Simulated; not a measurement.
# CaGe3, PBE: a self-consistent calculation at fixed positions

Program: an electronic-structure code (development build), plane waves with its own PAW datasets. The cell is a known structure type with other elements put in, then strained and with its atoms displaced. It was generated, and needn't be a real material.

## Input

Lengths are in Å, energies in eV and positions fractional. Keys for the starting density, mixing and convergence are left out.

```yaml
crystal:
  lattice:
    - [4.519313, 0.000268, -0.028506]
    - [0.000268, 4.325273, 0.031566]
    - [-0.028506, 0.031566, 4.456488]
  atoms:
    - { symbol: Ca, position: [0.001793, 0.112753, 0.998299] }
    - { symbol: Ge, position: [0.981331, 0.560701, 0.508002] }
    - { symbol: Ge, position: [0.536633, 0.923785, 0.514354] }
    - { symbol: Ge, position: [0.478303, 0.521834, 0.989644] }
kpoints:
  mp_grid: { grid: [4, 4, 4], shift: [0.5, 0.5, 0.5] }
magnetization:
  spin_polarized: false
scf:
  occupations: { method: fermi_dirac, width: 0.1454 }
  lower_state_search: "off"
hamiltonian:
  pseudopotentials: { kind: paw }
  xc: pbe
basis:
  ecutwfc: 420
```

## Result

- Free energy: -14702.4522 eV per cell, -3675.6131 eV per atom (its zero depends on the PAW datasets)
- Energy extrapolated to zero smearing: -14702.4043 eV per cell
- Valence electrons: 52
- k-points at the start of the run: 32
- Spin: not polarised

Electrons near each atom are the smooth valence density's integral over a sphere (radii in Å: Ca 1.40, Ge 1.40). The spheres may overlap, only waves up to 11 Å⁻¹ are summed, and the values aren't ionic charges.

| Atom | Electrons |
|---|---|
| Ca 1 | 8.55 |
| Ge 2 | 12.80 |
| Ge 3 | 12.77 |
| Ge 4 | 12.75 |

Long-wave Fourier components of the smooth valence density, as its integral over the cell times exp(-iG·r), in electrons:

| h k l | d, Å | Re | Im |
|---|---|---|---|
| 1 0 0 | 4.519 | -3.89 | 2.34 |
| 0 0 1 | 4.456 | -4.20 | 2.45 |
| 0 1 0 | 4.325 | -6.32 | 6.32 |
| 1 0 -1 | 3.193 | -4.05 | -3.92 |
| 1 0 1 | 3.153 | -4.40 | -5.78 |
| 0 1 1 | 3.126 | -5.61 | -10.9 |
| 1 1 0 | 3.125 | -4.95 | -3.65 |
| 1 -1 0 | 3.124 | -2.28 | 8.09 |
| 0 1 -1 | 3.081 | -4.33 | -10.3 |
| 1 -1 -1 | 2.581 | 27.0 | 4.39 |
| 1 1 1 | 2.560 | 29.3 | -3.90 |
| 1 1 -1 | 2.557 | 29.0 | -2.73 |
| 1 -1 1 | 2.535 | 25.6 | 3.52 |
| 2 0 0 | 2.260 | 26.8 | 0.38 |

This state isn't known to be the ground state.
